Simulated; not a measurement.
# Sr3S3As, PBE with spin-orbit coupling: a self-consistent calculation at fixed positions

Program: an electronic-structure code (development build), plane waves with its own PAW datasets. The cell is a known structure type with other elements put in, then strained and with its atoms displaced. It was generated, and needn't be a real material.

## Input

Lengths are in Å, energies in eV and positions fractional. Keys for the starting density, mixing and convergence are left out.

```yaml
crystal:
  lattice:
    - [4.940871, 2.797972, 2.336347]
    - [-4.978241, 2.824381, 2.382515]
    - [0.004187, -5.633441, 2.37278]
  atoms:
    - { symbol: Sr, position: [0.211458, 0.204746, 0.598356] }
    - { symbol: Sr, position: [0.588033, 0.210363, 0.202545] }
    - { symbol: Sr, position: [0.209171, 0.588541, 0.207841] }
    - { symbol: S, position: [0.657361, 0.658006, 0.035223] }
    - { symbol: S, position: [0.048913, 0.652095, 0.66198] }
    - { symbol: S, position: [0.661299, 0.038904, 0.665784] }
    - { symbol: As, position: [0.746157, 0.753552, 0.74383] }
kpoints:
  mp_grid: { grid: [4, 4, 4], shift: [0.5, 0.0, 0.5] }
magnetization:
  noncollinear: true
  spin_orbit: true
scf:
  occupations: { method: fermi_dirac }
hamiltonian:
  pseudopotentials: { kind: paw_fr }
  xc: pbe
basis:
  ecutwfc: 420
```

## Result

- Free energy: -18202.4520 eV per cell, -2600.3503 eV per atom (its zero depends on the PAW datasets)
- Energy extrapolated to zero smearing: -18202.4014 eV per cell
- Valence electrons: 63
- k-points at the start of the run: 32
- Spin: spinor wavefunctions, with every site's spin moment under 0.01 μB

Electrons near each atom are the smooth valence density's integral over a sphere (radii in Å: Sr 1.40, S 1.32, As 1.40). The spheres may overlap, only waves up to 11 Å⁻¹ are summed, and the values aren't ionic charges.

| Atom | Electrons |
|---|---|
| Sr 1 | 8.01 |
| Sr 2 | 8.00 |
| Sr 3 | 8.00 |
| S 4 | 5.41 |
| S 5 | 5.35 |
| S 6 | 5.46 |
| As 7 | 14.49 |

Long-wave Fourier components of the smooth valence density, as its integral over the cell times exp(-iG·r), in electrons:

| h k l | d, Å | Re | Im |
|---|---|---|---|
| 0 1 0 | 5.482 | -2.98 | 9.29 |
| 0 0 1 | 5.439 | -2.79 | 10.1 |
| 1 0 0 | 5.428 | -3.64 | 8.98 |
| 1 -1 0 | 4.959 | 7.29 | 0.66 |
| 0 1 -1 | 4.907 | 7.22 | -1.35 |
| 1 0 -1 | 4.885 | 7.00 | 0.02 |
| 1 -1 -1 | 3.671 | -0.35 | -16.9 |
| 1 -1 1 | 3.658 | -1.73 | 16.7 |
| 1 1 -1 | 3.623 | -0.42 | 17.2 |
| 0 1 1 | 3.285 | -14.8 | 9.77 |
| 1 0 1 | 3.269 | -14.9 | 9.48 |
| 1 1 0 | 3.265 | -14.8 | 10.0 |
| 1 -2 0 | 2.963 | 5.05 | -8.65 |
| 0 2 -1 | 2.939 | 3.50 | 8.52 |

This state isn't known to be the ground state.
